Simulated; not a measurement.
# Sr2Mg2F8, PBE: a self-consistent calculation at fixed positions

Program: an electronic-structure code (development build), plane waves with its own PAW datasets. The cell is strained, with displaced atoms. It was generated, and needn't be a real material.

## Input

Lengths are in Å, energies in eV and positions fractional. Keys for the starting density, mixing and convergence are left out.

```yaml
crystal:
  lattice:
    - [3.845103, -0.001038, -0.001201]
    - [1.924461, -7.066817, 0.001307]
    - [0.00172, 0.001485, -5.497985]
  atoms:
    - { symbol: Sr, position: [0.349536, 0.310636, 0.954732] }
    - { symbol: Sr, position: [0.619021, 0.695568, 0.45319] }
    - { symbol: Mg, position: [0.911236, 0.168701, 0.406025] }
    - { symbol: Mg, position: [0.068244, 0.848938, 0.916276] }
    - { symbol: F, position: [0.861346, 0.320146, 0.680371] }
    - { symbol: F, position: [0.179448, 0.681837, 0.191908] }
    - { symbol: F, position: [0.033024, 0.931414, 0.577306] }
    - { symbol: F, position: [0.980877, 0.06433, 0.07593] }
    - { symbol: F, position: [0.798049, 0.402134, 0.215883] }
    - { symbol: F, position: [0.220116, 0.609578, 0.701418] }
    - { symbol: F, position: [0.40527, 0.173144, 0.391537] }
    - { symbol: F, position: [0.598201, 0.828564, 0.880542] }
kpoints:
  mp_grid: { grid: [5, 3, 4], shift: [0.0, 0.5, 0.5] }
magnetization:
  spin_polarized: false
scf:
  occupations: { method: fermi_dirac }
  lower_state_search: "off"
hamiltonian:
  pseudopotentials: { kind: paw }
  xc: pbe
basis:
  ecutwfc: 420
```

## Result

- Free energy: -17424.1321 eV per cell, -1452.0110 eV per atom (its zero depends on the PAW datasets)
- Energy extrapolated to zero smearing: -17424.1321 eV per cell
- Valence electrons: 96
- k-points at the start of the run: 30
- Spin: not polarised

Electrons near each atom are the smooth valence density's integral over a sphere (radii in Å: Sr 1.40, Mg 1.40, F 0.96). The spheres may overlap, only waves up to 11 Å⁻¹ are summed, and the values aren't ionic charges.

| Atom | Electrons |
|---|---|
| Sr 1 | 8.05 |
| Sr 2 | 8.15 |
| Mg 3 | 10.55 |
| Mg 4 | 10.69 |
| F 5 | 6.78 |
| F 6 | 6.78 |
| F 7 | 6.79 |
| F 8 | 6.82 |
| F 9 | 6.77 |
| F 10 | 6.77 |
| F 11 | 6.78 |
| F 12 | 6.78 |

Long-wave Fourier components of the smooth valence density, as its integral over the cell times exp(-iG·r), in electrons:

| h k l | d, Å | Re | Im |
|---|---|---|---|
| 0 1 0 | 7.066 | 6.03 | 0.19 |
| 0 0 1 | 5.498 | -1.04 | -0.47 |
| 0 1 -1 | 4.340 | 11.5 | 5.53 |
| 0 1 1 | 4.338 | -9.23 | 7.00 |
| 1 1 0 | 3.711 | 20.3 | -1.83 |
| 1 0 0 | 3.710 | 17.4 | -1.29 |
| 0 2 0 | 3.533 | -18.0 | 1.18 |
| 1 1 1 | 3.076 | -5.84 | 7.62 |
| 1 0 1 | 3.076 | 5.13 | -6.65 |
| 1 1 -1 | 3.075 | 4.83 | 9.91 |
| 1 0 -1 | 3.074 | -3.18 | -7.31 |
| 1 2 0 | 2.980 | -1.95 | 3.14 |
| 1 -1 0 | 2.978 | 0.66 | 2.14 |
| 0 2 -1 | 2.973 | 17.8 | 15.5 |

This state isn't known to be the ground state.
